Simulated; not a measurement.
# Co5La, PBE: a self-consistent calculation at fixed positions

Program: an electronic-structure code (development build), plane waves with its own PAW datasets. The cell matches entry 1524765 of the Crystallography Open Database, at 1.017 times its volume per atom.

## Input

Lengths are in Å, energies in eV and positions fractional. Keys for the starting density, mixing and convergence are left out.

```yaml
crystal:
  lattice:
    - [2.569215, 4.450007, 0.0]
    - [-2.569215, 4.450007, 0.0]
    - [0.0, 0.0, 3.992869]
  atoms:
    - { symbol: Co, position: [0.3333, 0.3334, 0.0] }
    - { symbol: Co, position: [0.6666, 0.6667, 0.0] }
    - { symbol: La, position: [0.0, 0.0, 0.0] }
    - { symbol: Co, position: [0.5, 0.5, 0.5] }
    - { symbol: Co, position: [0.5, 0.0, 0.5] }
    - { symbol: Co, position: [0.0, 0.5, 0.5] }
kpoints:
  mp_grid: { grid: [4, 4, 5], shift: [0.0, 0.0, 0.5] }
magnetization:
  spin_polarized: false
scf:
  occupations: { method: fermi_dirac }
  lower_state_search: "off"
hamiltonian:
  pseudopotentials: { kind: paw }
  xc: pbe
basis:
  ecutwfc: 420
```

## Result

- Free energy: -31880.1294 eV per cell, -5313.3549 eV per atom (its zero depends on the PAW datasets)
- Energy extrapolated to zero smearing: -31879.8682 eV per cell
- Valence electrons: 96
- k-points at the start of the run: 21
- Spin: not polarised

Electrons near each atom are the smooth valence density's integral over a sphere (radii in Å: Co 1.39, La 1.40). The spheres may overlap, only waves up to 11 Å⁻¹ are summed, and the values aren't ionic charges.

| Atom | Electrons |
|---|---|
| Co 1 | 16.74 |
| Co 2 | 16.74 |
| La 3 | 8.33 |
| Co 4 | 16.73 |
| Co 5 | 16.74 |
| Co 6 | 16.74 |

Long-wave Fourier components of the smooth valence density, as its integral over the cell times exp(-iG·r), in electrons:

| h k l | d, Å | Re | Im |
|---|---|---|---|
| 0 1 0 | 4.450 | -22.7 | 0.00 |
| 1 0 0 | 4.450 | -22.7 | 0.00 |
| 1 1 0 | 4.450 | -22.7 | 0.00 |
| 0 0 1 | 3.993 | -8.15 | 0.00 |
| 0 1 1 | 2.972 | 3.94 | 0.00 |
| 0 1 -1 | 2.972 | 3.94 | 0.00 |
| 1 0 1 | 2.972 | 3.94 | 0.00 |
| 1 0 -1 | 2.972 | 3.94 | 0.00 |
| 1 1 1 | 2.972 | 3.95 | 0.00 |
| 1 1 -1 | 2.972 | 3.95 | 0.00 |
| 1 -1 0 | 2.569 | 14.4 | 0.01 |
| 1 2 0 | 2.569 | 14.4 | -0.01 |
| 2 1 0 | 2.569 | 14.4 | 0.01 |
| 0 2 0 | 2.225 | 22.8 | 0.01 |

This state isn't known to be the ground state.
